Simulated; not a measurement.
# LuSi2Ru2, PBE: a self-consistent calculation at fixed positions

Program: an electronic-structure code (development build), plane waves with its own PAW datasets. The cell is strained, with displaced atoms. It was generated, and needn't be a real material.

## Input

Lengths are in Å, energies in eV and positions fractional. Keys for the starting density, mixing and convergence are left out.

```yaml
crystal:
  lattice:
    - [0.002568, 4.097559, -0.007315]
    - [4.263717, 0.002568, -0.054302]
    - [2.194965, 2.058392, -4.602212]
  atoms:
    - { symbol: Lu, position: [0.977299, 0.976366, 0.02112] }
    - { symbol: Si, position: [0.354992, 0.356187, 0.264219] }
    - { symbol: Si, position: [0.612777, 0.623555, 0.752717] }
    - { symbol: Ru, position: [0.764971, 0.268185, 0.490069] }
    - { symbol: Ru, position: [0.248083, 0.748313, 0.524839] }
kpoints:
  mp_grid: { grid: [5, 5, 4], shift: [0.5, 0.0, 0.5] }
magnetization:
  spin_polarized: false
scf:
  occupations: { method: fermi_dirac }
  lower_state_search: "off"
hamiltonian:
  pseudopotentials: { kind: paw }
  xc: pbe
basis:
  ecutwfc: 420
```

## Result

- Free energy: -27765.2357 eV per cell, -5553.0471 eV per atom (its zero depends on the PAW datasets)
- Energy extrapolated to zero smearing: -27765.1995 eV per cell
- Valence electrons: 65
- k-points at the start of the run: 50
- Spin: not polarised

Electrons near each atom are the smooth valence density's integral over a sphere (radii in Å: Lu 1.40, Si 1.40, Ru 1.40). The spheres may overlap, only waves up to 11 Å⁻¹ are summed, and the values aren't ionic charges.

| Atom | Electrons |
|---|---|
| Lu 1 | 22.85 |
| Si 2 | 4.18 |
| Si 3 | 4.13 |
| Ru 4 | 15.55 |
| Ru 5 | 15.56 |

Long-wave Fourier components of the smooth valence density, as its integral over the cell times exp(-iG·r), in electrons:

| h k l | d, Å | Re | Im |
|---|---|---|---|
| 0 0 1 | 4.570 | -5.01 | -1.56 |
| 0 1 1 | 3.903 | 15.7 | 0.40 |
| 0 1 0 | 3.825 | 15.2 | 2.80 |
| 1 0 1 | 3.744 | 18.0 | -0.04 |
| 1 0 0 | 3.734 | 17.8 | 2.43 |
| 1 1 1 | 2.956 | -0.05 | 5.67 |
| 1 -1 0 | 2.952 | -0.01 | -0.22 |
| 0 1 2 | 2.510 | 18.5 | -2.18 |
| 1 1 2 | 2.506 | 30.8 | -2.59 |
| 1 -1 -1 | 2.498 | 30.9 | 2.81 |
| 1 -1 1 | 2.462 | 30.3 | -2.64 |
| 1 1 0 | 2.459 | 29.7 | 2.81 |
| 1 0 2 | 2.449 | 13.1 | -1.48 |
| 0 1 -1 | 2.449 | 17.8 | 4.23 |

This state isn't known to be the ground state.
